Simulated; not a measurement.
# BiRbF6, r2SCAN: a self-consistent calculation at fixed positions

Program: an electronic-structure code (development build), plane waves with its own PAW datasets. The cell is strained, with displaced atoms. It was generated, and needn't be a real material.

## Input

Lengths are in Å, energies in eV and positions fractional. Keys for the starting density, mixing and convergence are left out.

```yaml
crystal:
  lattice:
    - [3.871294, 2.266655, 2.609632]
    - [-3.891985, 2.242375, 2.660526]
    - [-0.031372, -4.419541, 2.55931]
  atoms:
    - { symbol: Bi, position: [0.022211, 0.997441, 0.009498] }
    - { symbol: Rb, position: [0.497483, 0.533541, 0.528192] }
    - { symbol: F, position: [0.730809, 0.802282, 0.141791] }
    - { symbol: F, position: [0.090642, 0.703817, 0.757019] }
    - { symbol: F, position: [0.761764, 0.0719, 0.714301] }
    - { symbol: F, position: [0.241061, 0.191584, 0.897984] }
    - { symbol: F, position: [0.917623, 0.308988, 0.208954] }
    - { symbol: F, position: [0.195136, 0.885651, 0.324762] }
kpoints:
  mp_grid: { grid: [4, 4, 4], shift: [0.0, 0.5, 0.5] }
magnetization:
  spin_polarized: false
scf:
  occupations: { method: cold, width: 0.2426 }
  lower_state_search: "off"
hamiltonian:
  pseudopotentials: { kind: paw }
  xc: r2scan
basis:
  ecutwfc: 500
```

## Result

- Free energy: -20546.2235 eV per cell, -2568.2779 eV per atom (its zero depends on the PAW datasets)
- Energy extrapolated to zero smearing: -20546.2235 eV per cell
- Valence electrons: 66
- k-points at the start of the run: 32
- Spin: not polarised

Electrons near each atom are the smooth valence density's integral over a sphere (radii in Å: Bi 1.40, Rb 1.40, F 0.96). The spheres may overlap, only waves up to 11 Å⁻¹ are summed, and the values aren't ionic charges.

| Atom | Electrons |
|---|---|
| Bi 1 | 14.46 |
| Rb 2 | 7.45 |
| F 3 | 6.75 |
| F 4 | 6.75 |
| F 5 | 6.75 |
| F 6 | 7.05 |
| F 7 | 6.75 |
| F 8 | 6.77 |

Long-wave Fourier components of the smooth valence density, as its integral over the cell times exp(-iG·r), in electrons:

| h k l | d, Å | Re | Im |
|---|---|---|---|
| 0 1 0 | 5.145 | 15.8 | 3.31 |
| 1 0 0 | 5.103 | 18.0 | -1.44 |
| 0 0 1 | 5.022 | 11.5 | 0.05 |
| 1 -1 0 | 3.881 | 12.1 | 0.47 |
| 1 0 -1 | 3.870 | 11.7 | 1.79 |
| 0 1 -1 | 3.849 | 11.2 | -4.22 |
| 1 1 0 | 3.410 | 12.9 | -1.10 |
| 0 1 1 | 3.383 | 14.7 | -3.98 |
| 1 0 1 | 3.345 | 16.7 | -2.28 |
| 1 1 -1 | 3.095 | 9.14 | -2.90 |
| 1 -1 -1 | 3.091 | 11.1 | 0.60 |
| 1 -1 1 | 3.051 | 11.1 | -0.77 |
| 1 1 1 | 2.609 | -19.8 | -1.60 |
| 0 2 0 | 2.572 | -2.18 | 0.25 |

This state isn't known to be the ground state.
